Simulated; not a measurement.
# S6Mg2Os, PBE: a self-consistent calculation at fixed positions

Program: an electronic-structure code (development build), plane waves with its own PAW datasets. The cell is disordered. It was generated, and needn't be a real material.

## Input

Lengths are in Å, energies in eV and positions fractional. Keys for the starting density, mixing and convergence are left out.

```yaml
crystal:
  lattice:
    - [5.41004, 0.053794, -0.449678]
    - [-0.816564, 4.58722, 0.223328]
    - [0.237593, 0.209766, 3.927075]
  atoms:
    - { symbol: S, position: [0.875961, 0.238056, 0.562054] }
    - { symbol: S, position: [0.778774, 0.041514, 0.116539] }
    - { symbol: S, position: [0.235413, 0.469401, 0.510541] }
    - { symbol: S, position: [0.51799, 0.007221, 0.495837] }
    - { symbol: S, position: [0.066072, 0.383809, 0.046017] }
    - { symbol: S, position: [0.135021, 0.989621, 0.259351] }
    - { symbol: Mg, position: [0.960419, 0.786147, 0.758134] }
    - { symbol: Mg, position: [0.454478, 0.26426, 0.936921] }
    - { symbol: Os, position: [0.408003, 0.743931, 0.032984] }
kpoints:
  mp_grid: { grid: [4, 4, 5], shift: [0.5, 0.0, 0.5] }
magnetization:
  spin_polarized: false
scf:
  occupations: { method: fermi_dirac }
  lower_state_search: "off"
hamiltonian:
  pseudopotentials: { kind: paw }
  xc: pbe
basis:
  ecutwfc: 420
```

## Result

- Free energy: -20624.6458 eV per cell, -2291.6273 eV per atom (its zero depends on the PAW datasets)
- Energy extrapolated to zero smearing: -20624.5959 eV per cell
- Valence electrons: 72
- k-points at the start of the run: 40
- Spin: not polarised

Electrons near each atom are the smooth valence density's integral over a sphere (radii in Å: S 1.32, Mg 1.40, Os 1.40). The spheres may overlap, only waves up to 11 Å⁻¹ are summed, and the values aren't ionic charges.

| Atom | Electrons |
|---|---|
| S 1 | 6.63 |
| S 2 | 6.97 |
| S 3 | 6.44 |
| S 4 | 6.48 |
| S 5 | 6.96 |
| S 6 | 6.67 |
| Mg 7 | 10.11 |
| Mg 8 | 10.57 |
| Os 9 | 15.91 |

Long-wave Fourier components of the smooth valence density, as its integral over the cell times exp(-iG·r), in electrons:

| h k l | d, Å | Re | Im |
|---|---|---|---|
| 1 0 0 | 5.351 | -3.86 | -9.19 |
| 0 1 0 | 4.580 | 6.06 | 3.47 |
| 0 0 1 | 3.924 | 14.3 | 3.09 |
| 1 -1 0 | 3.809 | -4.30 | 5.63 |
| 1 1 0 | 3.223 | 3.16 | 7.65 |
| 1 0 -1 | 3.175 | -7.38 | -9.10 |
| 1 0 1 | 3.154 | -13.7 | -1.19 |
| 0 1 1 | 3.117 | -3.31 | 1.27 |
| 0 1 -1 | 2.859 | 0.89 | 5.43 |
| 1 -1 -1 | 2.845 | -9.05 | -2.77 |
| 2 0 0 | 2.675 | 14.1 | 12.6 |
| 1 -1 1 | 2.633 | 9.63 | 3.85 |
| 1 1 1 | 2.563 | -7.54 | -2.40 |
| 2 -1 0 | 2.500 | 6.38 | -3.00 |

This state isn't known to be the ground state.
